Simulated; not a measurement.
# Nd2F2S2, r2SCAN +U: a self-consistent calculation at fixed positions

Program: an electronic-structure code (development build), plane waves with its own PAW datasets. The cell is a slab in vacuum. It was generated, and needn't be a real material.

## Input

Lengths are in Å, energies in eV and positions fractional. Keys for the starting density, mixing and convergence are left out.

```yaml
crystal:
  lattice:
    - [3.834991, 0.0, 0.0]
    - [0.08641, -6.636205, 0.0]
    - [0.0, 0.0, 14.066797]
  atoms:
    - { symbol: Nd, position: [0.158968, 0.260036, 0.056429], spin: 3.0 }
    - { symbol: Nd, position: [0.822528, 0.800244, 0.19579], spin: -3.0 }
    - { symbol: F, position: [0.823263, 0.034719, 0.063511], spin: 0.0 }
    - { symbol: F, position: [0.197495, 0.015413, 0.216094], spin: 0.0 }
    - { symbol: S, position: [0.193886, 0.647095, 0.063437], spin: 0.0 }
    - { symbol: S, position: [0.777909, 0.354492, 0.22007], spin: 0.0 }
kpoints:
  mp_grid: { grid: [5, 3, 1], shift: [0.0, 0.0, 0.0] }
magnetization:
  spin_polarized: true
scf:
  occupations: { method: fermi_dirac }
hamiltonian:
  pseudopotentials: { kind: paw }
  xc: r2scan
  hubbard:
    projectors: all-electron-ortho-atomic
    sites: [{ species: Nd, l: f, u: 5.71, j: 0.62 }]
basis:
  ecutwfc: 500
```

## Result

- Free energy: -18130.5937 eV per cell, -3021.7656 eV per atom (its zero depends on the PAW datasets)
- Energy extrapolated to zero smearing: -18130.5933 eV per cell
- Valence electrons: 54
- k-points at the start of the run: 8
- Spin: collinear
- Total spin moment of the cell: about 0.0 μB

Electrons near each atom are the smooth valence density's integral over a sphere (radii in Å: Nd 1.40, F 0.96, S 1.32). The spheres may overlap, only waves up to 11 Å⁻¹ are summed, and the values aren't ionic charges. The spin moments are the program's own, from other spheres that don't overlap.

| Atom | Electrons | Spin moment, μB |
|---|---|---|
| Nd 1 | 11.64 | 2.78 |
| Nd 2 | 11.53 | -2.81 |
| F 3 | 6.83 | 0.00 |
| F 4 | 6.77 | 0.01 |
| S 5 | 5.46 | 0.00 |
| S 6 | 5.23 | -0.04 |

Long-wave Fourier components of the smooth valence density, as the integral over the cell of the density times exp(-iG·r), in electrons:

| h k l | d, Å | Re | Im |
|---|---|---|---|
| 0 0 1 | 14.067 | 31.3 | -34.8 |
| 0 0 2 | 7.033 | -2.92 | -28.6 |
| 0 1 0 | 6.636 | 9.48 | -2.64 |
| 0 1 1 | 6.002 | 6.53 | -12.5 |
| 0 1 -1 | 6.002 | 2.28 | 2.66 |
| 0 1 2 | 4.827 | -4.09 | -14.5 |
| 0 1 -2 | 4.827 | -3.12 | -3.30 |
| 0 0 3 | 4.689 | -5.92 | -4.76 |
| 1 0 0 | 3.835 | 14.9 | 0.27 |
| 0 1 3 | 3.829 | -10.4 | -6.92 |
| 0 1 -3 | 3.829 | 3.54 | -9.72 |
| 1 0 1 | 3.700 | 12.7 | -11.7 |
| 1 0 -1 | 3.700 | 6.36 | 6.29 |
| 0 0 4 | 3.517 | 8.88 | -2.59 |

This state isn't known to be the ground state. An open f shell has many self-consistent states, and a run often ends in a higher one.
